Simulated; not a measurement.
# Cl2Cr, PBEsol with spin-orbit coupling: a self-consistent calculation at fixed positions

Program: an electronic-structure code (development build), plane waves with its own PAW datasets. The cell is a known structure type with other elements put in, at an estimated volume. It was generated, and needn't be a real material.

## Input

Lengths are in Å, energies in eV and positions fractional. Keys for the starting density, mixing and convergence are left out.

```yaml
crystal:
  lattice:
    - [0.0, 2.68411006, 2.68411006]
    - [2.68411006, 0.0, 2.68411006]
    - [2.68411006, 2.68411006, 0.0]
  atoms:
    - { symbol: Cl, position: [0.25, 0.25, 0.25] }
    - { symbol: Cl, position: [0.75, 0.75, 0.75] }
    - { symbol: Cr, position: [0.0, 0.0, 0.0], spin: 3, spin_axis: [0.70711, 0.70711, 0.0] }
kpoints:
  mp_grid: { grid: [6, 6, 6], shift: [0.0, 0.0, 0.0] }
magnetization:
  noncollinear: true
  spin_orbit: true
scf:
  occupations: { method: fermi_dirac }
hamiltonian:
  pseudopotentials: { kind: paw_fr }
  xc: pbesol
basis:
  ecutwfc: 420
```

## Result

- Free energy: -5470.5583 eV per cell, -1823.5194 eV per atom (its zero depends on the PAW datasets)
- Energy extrapolated to zero smearing: -5470.5505 eV per cell
- Valence electrons: 28
- k-points at the start of the run: 46
- Spin: spinor wavefunctions, with every site's spin moment under 0.01 μB

Electrons near each atom are the smooth valence density's integral over a sphere (radii in Å: Cl 1.28, Cr 1.40). The spheres may overlap, only waves up to 11 Å⁻¹ are summed, and the values aren't ionic charges.

| Atom | Electrons |
|---|---|
| Cl 1 | 6.58 |
| Cl 2 | 6.58 |
| Cr 3 | 14.15 |

Long-wave Fourier components of the smooth valence density, as the integral over the cell of the density times exp(-iG·r), in electrons:

| h k l | d, Å | Re | Im |
|---|---|---|---|
| 0 0 1 | 3.099 | 9.64 | 0.00 |
| 0 1 0 | 3.099 | 9.64 | 0.00 |
| 1 0 0 | 3.099 | 9.64 | 0.00 |
| 1 1 1 | 3.099 | 9.64 | 0.00 |
| 0 1 1 | 2.684 | 2.90 | 0.00 |
| 1 0 1 | 2.684 | 2.90 | 0.00 |
| 1 1 0 | 2.684 | 2.90 | 0.00 |
| 0 1 -1 | 1.898 | 8.54 | 0.00 |
| 1 0 -1 | 1.898 | 8.54 | 0.00 |
| 1 1 2 | 1.898 | 8.54 | 0.00 |
| 1 2 1 | 1.898 | 8.54 | 0.00 |
| 1 -1 0 | 1.898 | 8.54 | 0.00 |
| 2 1 1 | 1.898 | 8.54 | 0.00 |
| 0 1 2 | 1.619 | 4.99 | 0.00 |

This state isn't known to be the ground state.
